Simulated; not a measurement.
# Ga3Na, RPBE: a self-consistent calculation at fixed positions

Program: an electronic-structure code (development build), plane waves with its own PAW datasets. The cell is a crystal's, with a point defect. It was generated, and needn't be a real material.

## Input

Lengths are in Å, energies in eV and positions fractional. Keys for the starting density, mixing and convergence are left out.

```yaml
crystal:
  lattice:
    - [-0.063729, 4.346299, -0.057447]
    - [4.254838, -0.063729, 0.10548]
    - [1.955806, 2.217395, -5.367329]
  atoms:
    - { symbol: Ga, position: [0.374245, 0.423287, 0.224647] }
    - { symbol: Ga, position: [0.578157, 0.592486, 0.777256] }
    - { symbol: Na, position: [0.957012, 0.001812, 0.034071] }
    - { symbol: Ga, position: [0.307764, 0.775873, 0.492136] }
kpoints:
  mp_grid: { grid: [5, 5, 4], shift: [0.0, 0.5, 0.0] }
magnetization:
  spin_polarized: false
scf:
  occupations: { method: fermi_dirac }
  lower_state_search: "off"
hamiltonian:
  pseudopotentials: { kind: paw }
  xc: rpbe
basis:
  ecutwfc: 420
```

## Result

- Free energy: -12854.5637 eV per cell, -3213.6409 eV per atom (its zero depends on the PAW datasets)
- Energy extrapolated to zero smearing: -12854.5279 eV per cell
- Valence electrons: 48
- k-points at the start of the run: 51
- Spin: not polarised

Electrons near each atom are the smooth valence density's integral over a sphere (radii in Å: Ga 1.40, Na 1.40). The spheres may overlap, only waves up to 11 Å⁻¹ are summed, and the values aren't ionic charges.

| Atom | Electrons |
|---|---|
| Ga 1 | 11.99 |
| Ga 2 | 11.92 |
| Na 3 | 8.24 |
| Ga 4 | 11.99 |

Long-wave Fourier components of the smooth valence density, as its integral over the cell times exp(-iG·r), in electrons:

| h k l | d, Å | Re | Im |
|---|---|---|---|
| 0 0 1 | 5.385 | 0.07 | -2.29 |
| 1 0 1 | 4.066 | -4.34 | 8.23 |
| 0 1 0 | 4.022 | -8.86 | 11.1 |
| 1 0 0 | 3.992 | -13.1 | -10.2 |
| 0 1 1 | 3.887 | -7.21 | -11.1 |
| 1 -1 0 | 3.082 | 15.3 | 7.33 |
| 1 1 1 | 2.995 | 16.1 | 6.11 |
| 0 1 -1 | 2.813 | 10.7 | -7.42 |
| 1 0 2 | 2.804 | 13.8 | -7.94 |
| 1 -1 1 | 2.740 | 19.4 | 0.01 |
| 1 0 -1 | 2.732 | 16.8 | 11.9 |
| 0 0 2 | 2.692 | -1.69 | -1.60 |
| 0 1 2 | 2.677 | 17.2 | 4.95 |
| 1 1 0 | 2.637 | 19.8 | -1.96 |

This state isn't known to be the ground state.
